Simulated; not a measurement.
# YCuGa3, PBE: a self-consistent calculation at fixed positions

Program: an electronic-structure code (development build), plane waves with its own PAW datasets. The cell is a known structure type with other elements put in, at an estimated volume. It was generated, and needn't be a real material.

## Input

Lengths are in Å, energies in eV and positions fractional. Keys for the starting density, mixing and convergence are left out.

```yaml
crystal:
  lattice:
    - [0.0, 4.196786, 0.0]
    - [4.196786, 0.0, 0.0]
    - [2.098393, 2.098393, -5.229032]
  atoms:
    - { symbol: "Y", position: [0.1486, 0.1486, 0.7028] }
    - { symbol: Cu, position: [0.51808, 0.51808, 0.96384] }
    - { symbol: Ga, position: [0.89842, 0.39842, 0.20316] }
    - { symbol: Ga, position: [0.39842, 0.89842, 0.20316] }
    - { symbol: Ga, position: [0.7444, 0.7444, 0.5112] }
kpoints:
  mp_grid: { grid: [5, 5, 4], shift: [0.5, 0.5, 0.0] }
magnetization:
  spin_polarized: false
scf:
  occupations: { method: fermi_dirac }
  lower_state_search: "off"
hamiltonian:
  pseudopotentials: { kind: paw }
  xc: pbe
basis:
  ecutwfc: 420
```

## Result

- Free energy: -21825.3049 eV per cell, -4365.0610 eV per atom (its zero depends on the PAW datasets)
- Energy extrapolated to zero smearing: -21825.2755 eV per cell
- Valence electrons: 69
- k-points at the start of the run: 33
- Spin: not polarised

Electrons near each atom are the smooth valence density's integral over a sphere (radii in Å: Y 1.40, Cu 1.40, Ga 1.40). The spheres may overlap, only waves up to 11 Å⁻¹ are summed, and the values aren't ionic charges.

| Atom | Electrons |
|---|---|
| Y 1 | 8.77 |
| Cu 2 | 18.83 |
| Ga 3 | 12.18 |
| Ga 4 | 12.18 |
| Ga 5 | 12.29 |

Long-wave Fourier components of the smooth valence density, as its integral over the cell times exp(-iG·r), in electrons:

| h k l | d, Å | Re | Im |
|---|---|---|---|
| 0 0 1 | 5.229 | 9.68 | -9.06 |
| 0 1 0 | 3.895 | -12.4 | 6.71 |
| 0 1 1 | 3.895 | -12.4 | -6.71 |
| 1 0 0 | 3.895 | -12.4 | 6.71 |
| 1 0 1 | 3.895 | -12.4 | -6.71 |
| 1 1 1 | 2.968 | 10.5 | 0.00 |
| 1 -1 0 | 2.968 | 10.5 | 0.00 |
| 0 1 2 | 2.682 | -16.3 | 5.38 |
| 0 1 -1 | 2.682 | -16.3 | -5.38 |
| 1 0 2 | 2.682 | -16.3 | 5.38 |
| 1 0 -1 | 2.682 | -16.3 | -5.38 |
| 0 0 2 | 2.615 | 2.94 | -6.95 |
| 1 1 0 | 2.581 | -1.23 | -23.6 |
| 1 1 2 | 2.581 | -1.23 | 23.6 |

This state isn't known to be the ground state.
